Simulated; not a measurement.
# LiCl, r2SCAN: a self-consistent calculation at fixed positions

Program: an electronic-structure code (development build), plane waves with its own PAW datasets. The cell is a known structure type with other elements put in, at an estimated volume, with no exact symmetry. It was generated, and needn't be a real material.

## Input

Lengths are in Å, energies in eV and positions fractional. Keys for the starting density, mixing and convergence are left out.

```yaml
crystal:
  lattice:
    - [0.00469014, 2.45356123, 2.41338392]
    - [2.45375957, 0.01275697, 2.40531608]
    - [2.4680961, 2.45983094, -0.00158058]
  atoms:
    - { symbol: Li, position: [0.995762, 0.988107, 0.020472], spin: 0.5 }
    - { symbol: Cl, position: [0.472891, 0.512728, 0.475275], spin: 0.5 }
kpoints:
  mp_grid: { grid: [6, 6, 6], shift: [0.5, 0.5, 0.0] }
magnetization:
  spin_polarized: true
scf:
  occupations: { method: fermi_dirac, width: 0.0366 }
hamiltonian:
  pseudopotentials: { kind: paw }
  xc: r2scan
basis:
  ecutwfc: 500
total_charge: 1.0
```

## Result

- Free energy: -1294.8603 eV per cell, -647.4301 eV per atom (its zero depends on the PAW datasets)
- Energy extrapolated to zero smearing: -1294.8572 eV per cell
- Valence electrons: 9
- k-points at the start of the run: 108
- Spin: collinear
- Total spin moment of the cell: about 1.0 μB

Electrons near each atom are the smooth valence density's integral over a sphere (radii in Å: Li 1.40, Cl 1.28). The spheres may overlap, only waves up to 11 Å⁻¹ are summed, and the values aren't ionic charges. The spin moments are the program's own, from other spheres that don't overlap.

| Atom | Electrons | Spin moment, μB |
|---|---|---|
| Li 1 | 2.76 | 0.01 |
| Cl 2 | 5.73 | 0.75 |

Long-wave Fourier components of the smooth valence density, as its integral over the cell times exp(-iG·r), in electrons:

| h k l | d, Å | Re | Im |
|---|---|---|---|
| 0 0 1 | 2.825 | -1.22 | -0.71 |
| 1 1 1 | 2.823 | -1.14 | -0.80 |
| 1 0 0 | 2.816 | -1.18 | -0.47 |
| 0 1 0 | 2.803 | -1.21 | 0.38 |
| 0 1 1 | 2.458 | 4.00 | 0.09 |
| 1 0 1 | 2.450 | 3.84 | 0.57 |
| 1 1 0 | 2.410 | 3.85 | 0.37 |
| 1 1 2 | 1.742 | 2.05 | 0.08 |
| 1 -1 0 | 1.729 | 2.07 | 0.12 |
| 1 0 -1 | 1.724 | 2.06 | 0.22 |
| 2 1 1 | 1.720 | 2.00 | 0.28 |
| 1 2 1 | 1.718 | 2.05 | 0.18 |
| 0 1 -1 | 1.716 | 2.00 | 0.11 |
| 0 1 2 | 1.484 | 1.00 | -0.28 |

This state isn't known to be the ground state.
